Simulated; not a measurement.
# Ca4C6H2Li2, PBE: a self-consistent calculation at fixed positions

Program: an electronic-structure code (development build), plane waves with its own PAW datasets. The cell is a crystal's, with a point defect. It was generated, and needn't be a real material.

## Input

Lengths are in Å, energies in eV and positions fractional. Keys for the starting density, mixing and convergence are left out.

```yaml
crystal:
  lattice:
    - [6.781939, 0.019157, 0.005946]
    - [0.019157, 6.773829, -0.00316]
    - [0.003269, -0.001738, 3.739321]
  atoms:
    - { symbol: Ca, position: [0.181656, 0.69231, 0.478085] }
    - { symbol: Ca, position: [0.331584, 0.191424, 0.537047] }
    - { symbol: Ca, position: [0.835354, 0.311994, 0.504831] }
    - { symbol: Ca, position: [0.671532, 0.82243, 0.492414] }
    - { symbol: C, position: [0.643991, 0.13083, 0.000589] }
    - { symbol: H, position: [0.852947, 0.644035, 0.013863] }
    - { symbol: C, position: [0.373307, 0.846996, 0.008466] }
    - { symbol: C, position: [0.121752, 0.351377, 0.023477] }
    - { symbol: C, position: [0.005755, 0.490975, 0.009501] }
    - { symbol: C, position: [0.486081, 0.002076, 0.988874] }
    - { symbol: Li, position: [0.008553, 0.00265, 0.99089] }
    - { symbol: Li, position: [0.512204, 0.506158, 0.996174] }
    - { symbol: H, position: [0.006944, 0.992632, 0.528843] }
    - { symbol: C, position: [0.494423, 0.504351, 0.490252] }
kpoints:
  mp_grid: { grid: [3, 3, 5], shift: [0.0, 0.0, 0.5] }
magnetization:
  spin_polarized: false
scf:
  occupations: { method: fermi_dirac, width: 0.0143 }
  lower_state_search: "off"
hamiltonian:
  pseudopotentials: { kind: paw }
  xc: pbe
basis:
  ecutwfc: 420
```

## Result

- Free energy: -9210.2106 eV per cell, -657.8722 eV per atom (its zero depends on the PAW datasets)
- Energy extrapolated to zero smearing: -9210.2078 eV per cell
- Valence electrons: 72
- k-points at the start of the run: 23
- Spin: not polarised

Electrons near each atom are the smooth valence density's integral over a sphere (radii in Å: Ca 1.40, C 1.06, H 0.66, Li 1.40). The spheres may overlap, only waves up to 11 Å⁻¹ are summed, and the values aren't ionic charges.

| Atom | Electrons |
|---|---|
| Ca 1 | 8.67 |
| Ca 2 | 8.68 |
| Ca 3 | 8.62 |
| Ca 4 | 8.63 |
| C 5 | 3.98 |
| H 6 | 0.58 |
| C 7 | 4.17 |
| C 8 | 4.31 |
| C 9 | 4.42 |
| C 10 | 4.70 |
| Li 11 | 2.86 |
| Li 12 | 3.63 |
| H 13 | 0.67 |
| C 14 | 3.56 |

Long-wave Fourier components of the smooth valence density, as its integral over the cell times exp(-iG·r), in electrons:

| h k l | d, Å | Re | Im |
|---|---|---|---|
| 1 0 0 | 6.782 | -4.95 | -2.41 |
| 0 1 0 | 6.774 | -0.43 | -2.16 |
| 1 1 0 | 4.806 | -5.28 | -1.11 |
| 1 -1 0 | 4.779 | -9.15 | 4.18 |
| 0 0 1 | 3.739 | -10.9 | 0.01 |
| 2 0 0 | 3.391 | -1.98 | -1.23 |
| 0 2 0 | 3.387 | -6.84 | 2.62 |
| 1 0 1 | 3.277 | 1.25 | -2.09 |
| 0 1 -1 | 3.275 | 0.49 | -2.99 |
| 0 1 1 | 3.272 | 5.23 | 0.02 |
| 1 0 -1 | 3.272 | 0.73 | -0.17 |
| 2 1 0 | 3.039 | 8.94 | -0.30 |
| 1 2 0 | 3.037 | -10.2 | 3.59 |
| 2 -1 0 | 3.025 | -13.7 | 1.50 |

This state isn't known to be the ground state.
